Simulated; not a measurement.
# Sc4Pd4Si6, a composed functional: a self-consistent calculation at fixed positions

Program: an electronic-structure code (development build), plane waves with its own PAW datasets. The cell is a crystal's, with a point defect. It was generated, and needn't be a real material.

## Input

Lengths are in Å, energies in eV and positions fractional. Keys for the starting density, mixing and convergence are left out.

```yaml
crystal:
  lattice:
    - [-1.988723, 4.962259, 6.507384]
    - [3.802739, -0.052195, -0.015275]
    - [1.864562, 4.602655, -6.286391]
  atoms:
    - { symbol: Sc, position: [0.024619, 0.964026, 0.028843] }
    - { symbol: Sc, position: [0.743099, 0.710821, 0.313776] }
    - { symbol: Sc, position: [0.677499, 0.518273, 0.645623] }
    - { symbol: Sc, position: [0.310727, 0.46772, 0.342452] }
    - { symbol: Pd, position: [0.458504, 0.195052, 0.079576] }
    - { symbol: Pd, position: [0.897122, 0.129569, 0.562945] }
    - { symbol: Pd, position: [0.568602, 0.823314, 0.860741] }
    - { symbol: Pd, position: [0.101606, 0.845887, 0.432494] }
    - { symbol: Si, position: [0.728249, 0.375179, 0.003769] }
    - { symbol: Si, position: [0.963284, 0.372069, 0.255233] }
    - { symbol: Si, position: [0.260781, 0.657086, 0.98364] }
    - { symbol: Si, position: [0.021061, 0.663968, 0.736584] }
    - { symbol: Si, position: [0.418349, 0.914159, 0.580498] }
    - { symbol: Si, position: [0.61277, 0.100534, 0.428654] }
kpoints:
  mp_grid: { grid: [3, 5, 3], shift: [0.5, 0.5, 0.0] }
magnetization:
  spin_polarized: false
scf:
  occupations: { method: fermi_dirac, width: 0.0112 }
  lower_state_search: "off"
hamiltonian:
  pseudopotentials: { kind: paw }
  xc: { exchange: { pbe: 0.5, rpw86: 0.5 }, correlation: lyp }
basis:
  ecutwfc: 420
```

## Result

- Free energy: -40416.5180 eV per cell, -2886.8941 eV per atom (its zero depends on the PAW datasets)
- Energy extrapolated to zero smearing: -40416.5161 eV per cell
- Valence electrons: 140
- k-points at the start of the run: 23
- Spin: not polarised

Electrons near each atom are the smooth valence density's integral over a sphere (radii in Å: Sc 1.40, Pd 1.40, Si 1.40). The spheres may overlap, only waves up to 11 Å⁻¹ are summed, and the values aren't ionic charges.

| Atom | Electrons |
|---|---|
| Sc 1 | 9.62 |
| Sc 2 | 9.98 |
| Sc 3 | 10.02 |
| Sc 4 | 9.73 |
| Pd 5 | 17.46 |
| Pd 6 | 17.82 |
| Pd 7 | 17.68 |
| Pd 8 | 17.60 |
| Si 9 | 3.79 |
| Si 10 | 3.87 |
| Si 11 | 3.55 |
| Si 12 | 3.72 |
| Si 13 | 3.99 |
| Si 14 | 4.20 |

Long-wave Fourier components of the smooth valence density, as its integral over the cell times exp(-iG·r), in electrons:

| h k l | d, Å | Re | Im |
|---|---|---|---|
| 1 0 0 | 7.828 | -2.91 | 11.7 |
| 0 0 1 | 7.483 | -10.6 | -6.46 |
| 1 0 -1 | 6.384 | -12.1 | 0.59 |
| 1 0 1 | 4.777 | -44.5 | -10.6 |
| 2 0 -1 | 3.957 | 11.5 | -10.0 |
| 2 0 0 | 3.914 | 19.1 | -7.57 |
| 1 0 -2 | 3.821 | 4.13 | -4.91 |
| 0 0 2 | 3.741 | 22.2 | 4.76 |
| 1 -1 -1 | 3.651 | 14.6 | 1.51 |
| 0 1 0 | 3.637 | 16.4 | 9.13 |
| 1 -1 0 | 3.565 | 13.1 | -4.88 |
| 0 1 1 | 3.501 | -1.39 | -1.25 |
| 2 0 -2 | 3.192 | -5.56 | 12.0 |
| 2 -1 -1 | 3.145 | 5.52 | 0.48 |

This state isn't known to be the ground state.
